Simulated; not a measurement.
# HoIAg2, PBE: a self-consistent calculation at fixed positions

Program: an electronic-structure code (development build), plane waves with its own PAW datasets. The cell is a known structure type with other elements put in, then strained and with its atoms displaced. It was generated, and needn't be a real material.

## Input

Lengths are in Å, energies in eV and positions fractional. Keys for the starting density, mixing and convergence are left out.

```yaml
crystal:
  lattice:
    - [-0.001623, 3.528858, 3.625349]
    - [3.530341, -0.020901, 3.644627]
    - [3.592351, 3.610145, -0.082911]
  atoms:
    - { symbol: Ho, position: [0.946832, 0.938635, 0.031665] }
    - { symbol: I, position: [0.546564, 0.470676, 0.407455] }
    - { symbol: Ag, position: [0.22601, 0.29353, 0.232216] }
    - { symbol: Ag, position: [0.839287, 0.692583, 0.699721] }
kpoints:
  mp_grid: { grid: [5, 4, 4], shift: [0.5, 0.5, 0.5] }
magnetization:
  spin_polarized: false
scf:
  occupations: { method: fermi_dirac }
  lower_state_search: "off"
hamiltonian:
  pseudopotentials: { kind: paw }
  xc: pbe
basis:
  ecutwfc: 420
```

## Result

- Free energy: -34010.3243 eV per cell, -8502.5811 eV per atom (its zero depends on the PAW datasets)
- Energy extrapolated to zero smearing: -34009.9724 eV per cell
- Valence electrons: 76
- k-points at the start of the run: 40
- Spin: not polarised

Electrons near each atom are the smooth valence density's integral over a sphere (radii in Å: Ho 1.40, I 1.40, Ag 1.40). The spheres may overlap, only waves up to 11 Å⁻¹ are summed, and the values aren't ionic charges.

| Atom | Electrons |
|---|---|
| Ho 1 | 19.04 |
| I 2 | 15.09 |
| Ag 3 | 18.17 |
| Ag 4 | 18.12 |

Long-wave Fourier components of the smooth valence density, as its integral over the cell times exp(-iG·r), in electrons:

| h k l | d, Å | Re | Im |
|---|---|---|---|
| 0 0 1 | 4.250 | 2.38 | -10.9 |
| 0 1 0 | 4.153 | -6.80 | 3.42 |
| 1 0 0 | 4.124 | 13.6 | 6.82 |
| 1 1 1 | 4.123 | 4.77 | 2.45 |
| 1 1 0 | 3.675 | -5.15 | 13.5 |
| 1 0 1 | 3.579 | -1.33 | 5.03 |
| 0 1 1 | 3.561 | -1.81 | 4.13 |
| 0 1 -1 | 2.600 | 39.9 | -0.39 |
| 1 0 -1 | 2.580 | 34.3 | -8.63 |
| 1 1 2 | 2.546 | 36.6 | 17.0 |
| 1 2 1 | 2.536 | 34.4 | 16.6 |
| 2 1 1 | 2.529 | 37.0 | 7.41 |
| 1 -1 0 | 2.504 | 35.8 | -8.66 |
| 1 1 -1 | 2.236 | 3.25 | 12.3 |

This state isn't known to be the ground state.
